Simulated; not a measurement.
# FeO3Sr, r2SCAN +U: a self-consistent calculation at fixed positions

Program: an electronic-structure code (development build), plane waves with its own PAW datasets. The cell is a known structure type with other elements put in, then strained and with its atoms displaced. It was generated, and needn't be a real material.

## Input

Lengths are in Å, energies in eV and positions fractional. Keys for the starting density, mixing and convergence are left out.

```yaml
crystal:
  lattice:
    - [3.93038, -0.017983, 0.013994]
    - [-0.017983, 3.929496, -0.035589]
    - [0.013994, -0.035589, 3.919209]
  atoms:
    - { symbol: Fe, position: [0.491913, 0.465778, 0.513786] }
    - { symbol: O, position: [0.450703, 0.535631, 0.957021] }
    - { symbol: O, position: [0.98296, 0.454156, 0.474435] }
    - { symbol: O, position: [0.543349, 0.979542, 0.490281] }
    - { symbol: Sr, position: [0.012101, 0.057173, 0.989293] }
kpoints:
  mp_grid: { grid: [5, 5, 5], shift: [0.5, 0.5, 0.0] }
magnetization:
  spin_polarized: false
scf:
  occupations: { method: cold, width: 0.2223 }
  lower_state_search: "off"
hamiltonian:
  pseudopotentials: { kind: paw }
  xc: r2scan
  hubbard:
    projectors: all-electron-ortho-atomic
    sites: [{ species: Fe, l: d, u_eff: 6.87 }]
basis:
  ecutwfc: 500
```

## Result

- Free energy: -9742.4938 eV per cell, -1948.4988 eV per atom (its zero depends on the PAW datasets)
- Energy extrapolated to zero smearing: -9742.5010 eV per cell
- Valence electrons: 44
- k-points at the start of the run: 63
- Spin: not polarised

Electrons near each atom are the smooth valence density's integral over a sphere (radii in Å: Fe 1.40, O 0.95, Sr 1.40). The spheres may overlap, only waves up to 11 Å⁻¹ are summed, and the values aren't ionic charges.

| Atom | Electrons |
|---|---|
| Fe 1 | 16.47 |
| O 2 | 5.69 |
| O 3 | 5.68 |
| O 4 | 5.65 |
| Sr 5 | 8.08 |

Eigenvalues of the Hubbard occupation matrices (for one spin):

- Fe 1 3d: 0.27 0.29 0.50 0.99 1.00

Long-wave Fourier components of the smooth valence density, as the integral over the cell of the density times exp(-iG·r), in electrons:

| h k l | d, Å | Re | Im |
|---|---|---|---|
| 1 0 0 | 3.930 | -11.2 | -0.73 |
| 0 1 0 | 3.929 | -11.5 | -4.52 |
| 0 0 1 | 3.919 | -11.9 | 1.76 |
| 0 1 -1 | 2.800 | 10.3 | 3.80 |
| 1 -1 0 | 2.791 | 10.2 | 4.07 |
| 1 0 1 | 2.785 | 11.4 | -4.87 |
| 1 1 0 | 2.766 | 10.1 | 0.36 |
| 1 0 -1 | 2.765 | 10.2 | -0.44 |
| 0 1 1 | 2.750 | 9.91 | 0.99 |
| 1 -1 1 | 2.293 | 3.28 | 4.81 |
| 1 1 -1 | 2.268 | 4.33 | -5.28 |
| 1 -1 -1 | 2.255 | 3.57 | -0.48 |
| 1 1 1 | 2.252 | 3.44 | 0.10 |
| 2 0 0 | 1.965 | 18.0 | 1.32 |

This state isn't known to be the ground state. Spin polarisation was switched off, and a magnetic state may lie much lower.
